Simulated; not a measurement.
# Cu2W2O8, PBE +U: a self-consistent calculation at fixed positions

Program: an electronic-structure code (development build), plane waves with its own PAW datasets. The cell matches entry 4000806 of the Crystallography Open Database, at 1.030 times its volume per atom.

## Input

Lengths are in Å, energies in eV and positions fractional. Keys for the starting density, mixing and convergence are left out.

```yaml
crystal:
  lattice:
    - [4.66650779, 0.0, 0.0]
    - [0.538214, 5.77984363, 0.0]
    - [-0.12671286, -0.10342072, 4.9031664]
  atoms:
    - { symbol: Cu, position: [0.4977, 0.6621, 0.2458], spin: 1.0 }
    - { symbol: Cu, position: [0.5023, 0.3379, 0.7542], spin: 1.0 }
    - { symbol: W, position: [0.01607, 0.1769, 0.25208], spin: 1.0 }
    - { symbol: W, position: [0.98393, 0.8231, 0.74792], spin: 1.0 }
    - { symbol: O, position: [0.2526, 0.358, 0.4232] }
    - { symbol: O, position: [0.7474, 0.642, 0.5768] }
    - { symbol: O, position: [0.2178, 0.888, 0.4306] }
    - { symbol: O, position: [0.7822, 0.112, 0.5694] }
    - { symbol: O, position: [0.7388, 0.387, 0.0941] }
    - { symbol: O, position: [0.2612, 0.613, 0.9059] }
    - { symbol: O, position: [0.7763, 0.904, 0.0613] }
    - { symbol: O, position: [0.2237, 0.096, 0.9387] }
kpoints:
  mp_grid: { grid: [4, 3, 4], shift: [0.0, 0.0, 0.5] }
magnetization:
  spin_polarized: true
scf:
  occupations: { method: fermi_dirac }
  lower_state_search: "off"
hamiltonian:
  pseudopotentials: { kind: paw }
  xc: pbe
  hubbard:
    projectors: atomic
    sites:
      - { species: Cu, l: d, u_eff: 6.16 }
      - { species: W, l: d, u_eff: 0.93 }
total_charge: -2
basis:
  ecutwfc: 420
```

## Result

- Free energy: -38532.7940 eV per cell, -3211.0662 eV per atom (its zero depends on the PAW datasets)
- Energy extrapolated to zero smearing: -38532.7933 eV per cell
- Valence electrons: 116
- k-points at the start of the run: 24
- Spin: collinear, with every site's spin moment under 0.01 μB

Electrons near each atom are the smooth valence density's integral over a sphere (radii in Å: Cu 1.40, W 1.40, O 0.95). The spheres may overlap, only waves up to 11 Å⁻¹ are summed, and the values aren't ionic charges.

| Atom | Electrons |
|---|---|
| Cu 1 | 19.13 |
| Cu 2 | 19.13 |
| W 3 | 13.73 |
| W 4 | 13.73 |
| O 5 | 5.82 |
| O 6 | 5.82 |
| O 7 | 5.83 |
| O 8 | 5.83 |
| O 9 | 5.80 |
| O 10 | 5.80 |
| O 11 | 5.80 |
| O 12 | 5.80 |

Long-wave Fourier components of the smooth valence density, as its integral over the cell times exp(-iG·r), in electrons:

| h k l | d, Å | Re | Im |
|---|---|---|---|
| 0 1 0 | 5.779 | -6.10 | 0.00 |
| 0 0 1 | 4.903 | 0.26 | 0.00 |
| 1 0 0 | 4.645 | -10.4 | 0.00 |
| 1 1 0 | 3.795 | 26.3 | 0.00 |
| 0 1 -1 | 3.778 | -9.43 | 0.00 |
| 0 1 1 | 3.700 | 8.36 | 0.00 |
| 1 -1 0 | 3.468 | 28.5 | 0.00 |
| 1 0 -1 | 3.413 | -0.08 | 0.00 |
| 1 0 1 | 3.333 | -3.30 | 0.00 |
| 1 1 -1 | 3.051 | 40.5 | 0.00 |
| 1 1 1 | 2.954 | -36.2 | 0.00 |
| 0 2 0 | 2.889 | -17.3 | 0.00 |
| 1 -1 -1 | 2.838 | -34.4 | 0.00 |
| 1 -1 1 | 2.824 | 32.8 | 0.00 |

This state isn't known to be the ground state.
